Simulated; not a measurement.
# Pd3Tm, a composed functional: a self-consistent calculation at fixed positions

Program: an electronic-structure code (development build), plane waves with its own PAW datasets. The cell matches entry 1523655 of the Crystallography Open Database, at 0.966 times its volume per atom.

## Input

Lengths are in Å, energies in eV and positions fractional. Keys for the starting density, mixing and convergence are left out.

```yaml
crystal:
  lattice:
    - [4.00140361, 0.0, 0.0]
    - [0.0, 4.00140361, 0.0]
    - [0.0, 0.0, 4.00140361]
  atoms:
    - { symbol: Pd, position: [0.0, 0.5, 0.5] }
    - { symbol: Pd, position: [0.5, 0.0, 0.5] }
    - { symbol: Pd, position: [0.5, 0.5, 0.0] }
    - { symbol: Tm, position: [0.0, 0.0, 0.0] }
kpoints:
  mp_grid: { grid: [5, 5, 5], shift: [0.5, 0.5, 0.5] }
magnetization:
  spin_polarized: false
scf:
  occupations: { method: fermi_dirac, width: 0.1309 }
  lower_state_search: standard
hamiltonian:
  pseudopotentials: { kind: paw }
  xc: { exchange: r2scan, correlation: pbe }
basis:
  ecutwfc: 500
```

## Result

- Free energy: -33878.6541 eV per cell, -8469.6635 eV per atom (its zero depends on the PAW datasets)
- Energy extrapolated to zero smearing: -33878.3911 eV per cell
- Valence electrons: 77
- k-points at the start of the run: 63 (the crystal's symmetry wasn't imposed)
- Spin: not polarised

Electrons near each atom are the smooth valence density's integral over a sphere (radii in Å: Pd 1.40, Tm 1.40). The spheres may overlap, only waves up to 11 Å⁻¹ are summed, and the values aren't ionic charges.

| Atom | Electrons |
|---|---|
| Pd 1 | 17.45 |
| Pd 2 | 17.45 |
| Pd 3 | 17.45 |
| Tm 4 | 21.09 |

Long-wave Fourier components of the smooth valence density, as its integral over the cell times exp(-iG·r), in electrons:

| h k l | d, Å | Re | Im |
|---|---|---|---|
| 0 0 1 | 4.001 | 4.09 | 0.00 |
| 0 1 0 | 4.001 | 4.09 | 0.00 |
| 1 0 0 | 4.001 | 4.09 | 0.00 |
| 0 1 1 | 2.829 | 4.05 | 0.00 |
| 0 1 -1 | 2.829 | 4.05 | 0.00 |
| 1 0 1 | 2.829 | 4.05 | 0.00 |
| 1 0 -1 | 2.829 | 4.05 | 0.00 |
| 1 1 0 | 2.829 | 4.05 | 0.00 |
| 1 -1 0 | 2.829 | 4.05 | 0.00 |
| 1 1 1 | 2.310 | 40.2 | 0.00 |
| 1 1 -1 | 2.310 | 40.2 | 0.00 |
| 1 -1 1 | 2.310 | 40.2 | 0.00 |
| 1 -1 -1 | 2.310 | 40.2 | 0.00 |
| 0 0 2 | 2.001 | 33.9 | 0.00 |

This state isn't known to be the ground state.
